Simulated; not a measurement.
# Cu4CoYb, a composed functional: a self-consistent calculation at fixed positions

Program: an electronic-structure code (development build), plane waves with its own PAW datasets. The cell is a known structure type with other elements put in, at an estimated volume. It was generated, and needn't be a real material.

## Input

Lengths are in Å, energies in eV and positions fractional. Keys for the starting density, mixing and convergence are left out.

```yaml
crystal:
  lattice:
    - [0.0, 3.393728, 3.393728]
    - [3.393728, 0.0, 3.393728]
    - [3.393728, 3.393728, 0.0]
  atoms:
    - { symbol: Cu, position: [0.6254, 0.6254, 0.6254] }
    - { symbol: Cu, position: [0.1238, 0.6254, 0.6254] }
    - { symbol: Cu, position: [0.6254, 0.6254, 0.1238] }
    - { symbol: Cu, position: [0.6254, 0.1238, 0.6254] }
    - { symbol: Co, position: [0.0, 0.0, 0.0] }
    - { symbol: Yb, position: [0.25, 0.25, 0.25] }
kpoints:
  mp_grid: { grid: [3, 3, 3], shift: [0, 0, 0] }
magnetization:
  spin_polarized: false
scf:
  occupations: { method: methfessel_paxton, width: 0.0176 }
hamiltonian:
  pseudopotentials: { kind: paw }
  xc:
    exchange: pbe
    correlation: pbe
    exx: { coeff: 0.385, omega: 0.259 }
basis:
  ecutwfc: 420
```

## Result

The hybrid ran on the mesh above. Its free energy and density were then corrected to a 5×5×5 mesh, by adding the change that a PBE run showed between the two meshes.

- Free energy: -45408.6076 eV per cell, -7568.1013 eV per atom (its zero depends on the PAW datasets)
- Valence electrons: 117
- Spin: not polarised

Electrons near each atom are the smooth valence density's integral over a sphere (radii in Å: Cu 1.40, Co 1.39, Yb 1.40). The spheres may overlap, only waves up to 11 Å⁻¹ are summed, and the values aren't ionic charges.

| Atom | Electrons |
|---|---|
| Cu 1 | 19.03 |
| Cu 2 | 19.03 |
| Cu 3 | 19.03 |
| Cu 4 | 19.03 |
| Co 5 | 16.57 |
| Yb 6 | 22.40 |

Long-wave Fourier components of the smooth valence density, as its integral over the cell times exp(-iG·r), in electrons:

| h k l | d, Å | Re | Im |
|---|---|---|---|
| 0 1 0 | 3.919 | -8.49 | 4.12 |
| 1 0 0 | 3.919 | -8.49 | 4.12 |
| 1 1 1 | 3.919 | -8.49 | -4.12 |
| 0 0 1 | 3.919 | -8.49 | 4.12 |
| 1 1 0 | 3.394 | -4.55 | 0.00 |
| 0 1 1 | 3.394 | -4.56 | 0.00 |
| 1 0 1 | 3.394 | -4.55 | 0.00 |
| 0 1 -1 | 2.400 | 25.3 | 0.00 |
| 1 0 -1 | 2.400 | 25.3 | 0.00 |
| 1 2 1 | 2.400 | 25.3 | 0.00 |
| 1 -1 0 | 2.400 | 25.3 | 0.00 |
| 2 1 1 | 2.400 | 25.3 | 0.00 |
| 1 1 2 | 2.400 | 25.3 | 0.00 |
| 0 1 2 | 2.046 | 26.4 | 28.7 |

This state isn't known to be the ground state.
